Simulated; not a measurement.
# Ag2Be4, r2SCAN: a self-consistent calculation at fixed positions

Program: an electronic-structure code (development build), plane waves with its own PAW datasets. The cell is a known structure type with other elements put in, at an estimated volume, with no exact symmetry. It was generated, and needn't be a real material.

## Input

Lengths are in Å, energies in eV and positions fractional. Keys for the starting density, mixing and convergence are left out.

```yaml
crystal:
  lattice:
    - [-0.0216548, 3.0907975, 3.12612975]
    - [3.09640674, -0.03730338, 3.14177833]
    - [3.16073023, 3.17077056, -0.10162786]
  atoms:
    - { symbol: Ag, position: [0.01282, 0.9986, 0.997516] }
    - { symbol: Ag, position: [0.256966, 0.23857, 0.246355] }
    - { symbol: Be, position: [0.621768, 0.633442, 0.6187] }
    - { symbol: Be, position: [0.133886, 0.621807, 0.614696] }
    - { symbol: Be, position: [0.626465, 0.622307, 0.125816] }
    - { symbol: Be, position: [0.631551, 0.122279, 0.615299] }
kpoints:
  mp_grid: { grid: [5, 5, 5], shift: [0.0, 0.5, 0.0] }
magnetization:
  spin_polarized: false
scf:
  occupations: { method: cold, width: 0.0447 }
  lower_state_search: "off"
hamiltonian:
  pseudopotentials: { kind: paw }
  xc: r2scan
basis:
  ecutwfc: 500
```

## Result

- Free energy: -15580.9558 eV per cell, -2596.8260 eV per atom (its zero depends on the PAW datasets)
- Energy extrapolated to zero smearing: -15580.9559 eV per cell
- Valence electrons: 46
- k-points at the start of the run: 63
- Spin: not polarised

Electrons near each atom are the smooth valence density's integral over a sphere (radii in Å: Ag 1.40, Be 1.31). The spheres may overlap, only waves up to 11 Å⁻¹ are summed, and the values aren't ionic charges.

| Atom | Electrons |
|---|---|
| Ag 1 | 18.40 |
| Ag 2 | 18.41 |
| Be 3 | 2.20 |
| Be 4 | 2.20 |
| Be 5 | 2.17 |
| Be 6 | 2.19 |

Long-wave Fourier components of the smooth valence density, as its integral over the cell times exp(-iG·r), in electrons:

| h k l | d, Å | Re | Im |
|---|---|---|---|
| 0 0 1 | 3.740 | 13.3 | -13.0 |
| 0 1 0 | 3.640 | 14.0 | -12.8 |
| 1 0 0 | 3.617 | 12.2 | -14.1 |
| 1 1 1 | 3.584 | 12.2 | 12.0 |
| 1 1 0 | 3.182 | 0.00 | -1.31 |
| 1 0 1 | 3.148 | 0.04 | -0.58 |
| 0 1 1 | 3.138 | 0.04 | -0.93 |
| 0 1 -1 | 2.280 | 19.6 | 0.38 |
| 1 0 -1 | 2.265 | 19.5 | -1.59 |
| 1 1 2 | 2.237 | 19.2 | 0.35 |
| 1 -1 0 | 2.208 | 18.8 | -1.90 |
| 1 2 1 | 2.205 | 18.8 | 0.72 |
| 2 1 1 | 2.198 | 18.8 | -1.21 |
| 1 1 -1 | 1.951 | 8.02 | -8.70 |

This state isn't known to be the ground state.
